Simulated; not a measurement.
# CuCoP2O7, a composed functional: a self-consistent calculation at fixed positions

Program: an electronic-structure code (development build), plane waves with its own PAW datasets. The cell is a slab in vacuum. It was generated, and needn't be a real material.

## Input

Lengths are in Å, energies in eV and positions fractional. Keys for the starting density, mixing and convergence are left out.

```yaml
crystal:
  lattice:
    - [5.213461, 0.0, 0.0]
    - [1.09052, 5.079074, 0.0]
    - [0.0, 0.0, 20.37987362]
  atoms:
    - { symbol: Cu, position: [0.754588, 0.679672, 0.58292185] }
    - { symbol: Co, position: [0.125113, 0.074804, 0.58228982] }
    - { symbol: P, position: [0.29094, 0.518271, 0.50038496] }
    - { symbol: P, position: [0.749582, 0.087385, 0.46339526] }
    - { symbol: O, position: [0.200754, 0.624684, 0.43576465] }
    - { symbol: O, position: [0.146905, 0.370235, 0.53681783] }
    - { symbol: O, position: [0.430608, 0.70858, 0.54253449] }
    - { symbol: O, position: [0.455371, 0.232095, 0.47856931] }
    - { symbol: O, position: [0.881057, 0.972947, 0.51941321] }
    - { symbol: O, position: [0.63599, 0.886276, 0.42012352] }
    - { symbol: O, position: [0.958105, 0.161714, 0.41707815] }
kpoints:
  mp_grid: { grid: [4, 4, 1], shift: [0.0, 0.0, 0.0] }
magnetization:
  spin_polarized: false
scf:
  occupations: { method: fermi_dirac, width: 0.0155 }
  lower_state_search: "off"
hamiltonian:
  pseudopotentials: { kind: paw }
  xc: { exchange: { pbe: 0.35, slater: 0.65 }, correlation: pbe }
efield:
  axis: 3
  dipole_correction: true
  amplitude: -0.043
basis:
  ecutwfc: 420
```

## Result

- Free energy: -16945.7610 eV per cell, -1540.5237 eV per atom (its zero depends on the PAW datasets)
- Energy extrapolated to zero smearing: -16945.7505 eV per cell
- Valence electrons: 88
- k-points at the start of the run: 10
- Spin: not polarised

Electrons near each atom are the smooth valence density's integral over a sphere (radii in Å: Cu 1.40, Co 1.39, P 1.39, O 0.95). The spheres may overlap, only waves up to 11 Å⁻¹ are summed, and the values aren't ionic charges.

| Atom | Electrons |
|---|---|
| Cu 1 | 18.39 |
| Co 2 | 16.55 |
| P 3 | 10.34 |
| P 4 | 10.07 |
| O 5 | 5.77 |
| O 6 | 6.05 |
| O 7 | 5.77 |
| O 8 | 5.97 |
| O 9 | 5.99 |
| O 10 | 5.57 |
| O 11 | 5.61 |

Long-wave Fourier components of the smooth valence density, as its integral over the cell times exp(-iG·r), in electrons:

| h k l | d, Å | Re | Im |
|---|---|---|---|
| 0 0 1 | 20.380 | -79.9 | 11.1 |
| 0 0 2 | 10.190 | 57.8 | -19.1 |
| 0 0 3 | 6.793 | -28.5 | 21.9 |
| 1 0 0 | 5.097 | 10.8 | 2.34 |
| 0 0 4 | 5.095 | -0.27 | -19.3 |
| 0 1 0 | 5.079 | 9.49 | 7.00 |
| 1 0 1 | 4.945 | -10.0 | 3.22 |
| 1 0 -1 | 4.945 | -7.98 | -5.78 |
| 0 1 1 | 4.928 | -13.1 | -5.89 |
| 0 1 -1 | 4.928 | -3.15 | -5.52 |
| 1 0 2 | 4.559 | 5.87 | -9.29 |
| 1 0 -2 | 4.559 | 2.58 | 6.36 |
| 0 1 2 | 4.546 | 13.2 | 2.53 |
| 0 1 -2 | 4.546 | -4.07 | 1.85 |

This state isn't known to be the ground state.
